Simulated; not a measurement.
# Cu2O2, PBE +U: a self-consistent calculation at fixed positions

Program: an electronic-structure code (development build), plane waves with its own PAW datasets. The cell is a known structure type with other elements put in, at an estimated volume. It was generated, and needn't be a real material.

## Input

Lengths are in Å, energies in eV and positions fractional. Keys for the starting density, mixing and convergence are left out.

```yaml
crystal:
  lattice:
    - [4.28021886, 2.14010943, 2.14010943]
    - [2.14010943, 4.28021886, 2.14010943]
    - [2.14010943, 2.14010943, 4.28021886]
  atoms:
    - { symbol: Cu, position: [0.0, 0.0, 0.0], spin: 1.0 }
    - { symbol: Cu, position: [0.5, 0.5, 0.5], spin: 1.0 }
    - { symbol: O, position: [0.25, 0.25, 0.25] }
    - { symbol: O, position: [0.75, 0.75, 0.75] }
kpoints:
  mp_grid: { grid: [7, 7, 7], shift: [0.5, 0.5, 0.5] }
magnetization:
  spin_polarized: true
scf:
  occupations: { method: fermi_dirac, width: 0.078 }
hamiltonian:
  pseudopotentials: { kind: paw }
  xc: pbe
  hubbard:
    projectors: all-electron-ortho-atomic
    sites: [{ species: Cu, l: d, u_eff: 2.12 }]
basis:
  ecutwfc: 420
```

## Result

- Free energy: -14380.8684 eV per cell, -3595.2171 eV per atom (its zero depends on the PAW datasets)
- Energy extrapolated to zero smearing: -14380.8399 eV per cell
- Valence electrons: 50
- k-points at the start of the run: 44
- Spin: collinear
- Total spin moment of the cell: about 1.0 μB

Electrons near each atom are the smooth valence density's integral over a sphere (radii in Å: Cu 1.40, O 0.95). The spheres may overlap, only waves up to 11 Å⁻¹ are summed, and the values aren't ionic charges. The spin moments are the program's own, from other spheres that don't overlap.

| Atom | Electrons | Spin moment, μB |
|---|---|---|
| Cu 1 | 18.67 | 0.31 |
| Cu 2 | 18.67 | 0.31 |
| O 3 | 5.63 | 0.20 |
| O 4 | 5.63 | 0.20 |

Long-wave Fourier components of the smooth valence density, as its integral over the cell times exp(-iG·r), in electrons:

| h k l | d, Å | Re | Im |
|---|---|---|---|
| 0 1 1 | 2.471 | 18.7 | 0.00 |
| 1 0 1 | 2.471 | 18.7 | 0.00 |
| 1 1 0 | 2.471 | 18.7 | 0.00 |
| 2 2 2 | 2.471 | 18.7 | 0.00 |
| 1 1 2 | 2.140 | 30.5 | 0.00 |
| 1 2 1 | 2.140 | 30.5 | 0.00 |
| 2 1 1 | 2.140 | 30.5 | 0.00 |
| 0 1 -1 | 1.513 | 21.1 | 0.00 |
| 1 0 -1 | 1.513 | 21.1 | 0.00 |
| 1 -1 0 | 1.513 | 21.1 | 0.00 |
| 2 3 3 | 1.513 | 21.1 | 0.00 |
| 3 2 3 | 1.513 | 21.1 | 0.00 |
| 3 3 2 | 1.513 | 21.1 | 0.00 |
| 0 0 2 | 1.290 | 11.7 | 0.00 |

This state isn't known to be the ground state.
